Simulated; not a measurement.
# Si2Al2Lu, a composed functional: a self-consistent calculation at fixed positions

Program: an electronic-structure code (development build), plane waves with its own PAW datasets. The cell is a known structure type with other elements put in, then strained and with its atoms displaced. It was generated, and needn't be a real material.

## Input

Lengths are in Å, energies in eV and positions fractional. Keys for the starting density, mixing and convergence are left out.

```yaml
crystal:
  lattice:
    - [2.11543, 3.656963, 0.00429]
    - [-2.113888, 3.656073, 0.004244]
    - [7.5e-05, 0.007885, 6.744763]
  atoms:
    - { symbol: Si, position: [0.360879, 0.369391, 0.270138] }
    - { symbol: Si, position: [0.778956, 0.668928, 0.755] }
    - { symbol: Al, position: [0.409602, 0.260802, 0.633463] }
    - { symbol: Al, position: [0.57104, 0.691194, 0.380416] }
    - { symbol: Lu, position: [0.985944, 0.980242, 0.023428] }
kpoints:
  mp_grid: { grid: [5, 5, 3], shift: [0.0, 0.0, 0.0] }
magnetization:
  spin_polarized: false
scf:
  occupations: { method: fermi_dirac }
  lower_state_search: "off"
hamiltonian:
  pseudopotentials: { kind: paw }
  xc: { exchange: r2scan, correlation: pbesol }
basis:
  ecutwfc: 500
```

## Result

- Free energy: -17123.1694 eV per cell, -3424.6339 eV per atom (its zero depends on the PAW datasets)
- Energy extrapolated to zero smearing: -17123.1450 eV per cell
- Valence electrons: 39
- k-points at the start of the run: 38
- Spin: not polarised

Electrons near each atom are the smooth valence density's integral over a sphere (radii in Å: Si 1.40, Al 1.40, Lu 1.40). The spheres may overlap, only waves up to 11 Å⁻¹ are summed, and the values aren't ionic charges.

| Atom | Electrons |
|---|---|
| Si 1 | 3.69 |
| Si 2 | 3.53 |
| Al 3 | 2.21 |
| Al 4 | 2.29 |
| Lu 5 | 22.81 |

Long-wave Fourier components of the smooth valence density, as its integral over the cell times exp(-iG·r), in electrons:

| h k l | d, Å | Re | Im |
|---|---|---|---|
| 0 0 1 | 6.745 | 19.2 | -3.20 |
| 1 0 0 | 3.662 | 16.4 | 2.03 |
| 0 1 0 | 3.660 | 16.3 | 2.59 |
| 1 1 0 | 3.656 | 16.2 | 5.22 |
| 0 0 2 | 3.372 | 14.4 | -4.81 |
| 1 0 1 | 3.220 | 16.7 | 0.37 |
| 0 1 1 | 3.219 | 16.8 | 0.22 |
| 1 1 1 | 3.218 | 18.9 | -0.36 |
| 1 0 -1 | 3.216 | 20.2 | 3.28 |
| 0 1 -1 | 3.216 | 18.8 | 4.51 |
| 1 1 -1 | 3.211 | 15.9 | 7.62 |
| 1 0 2 | 2.482 | 15.0 | -3.35 |
| 1 1 2 | 2.482 | 15.6 | -1.54 |
| 0 1 2 | 2.482 | 15.4 | -2.81 |

This state isn't known to be the ground state.
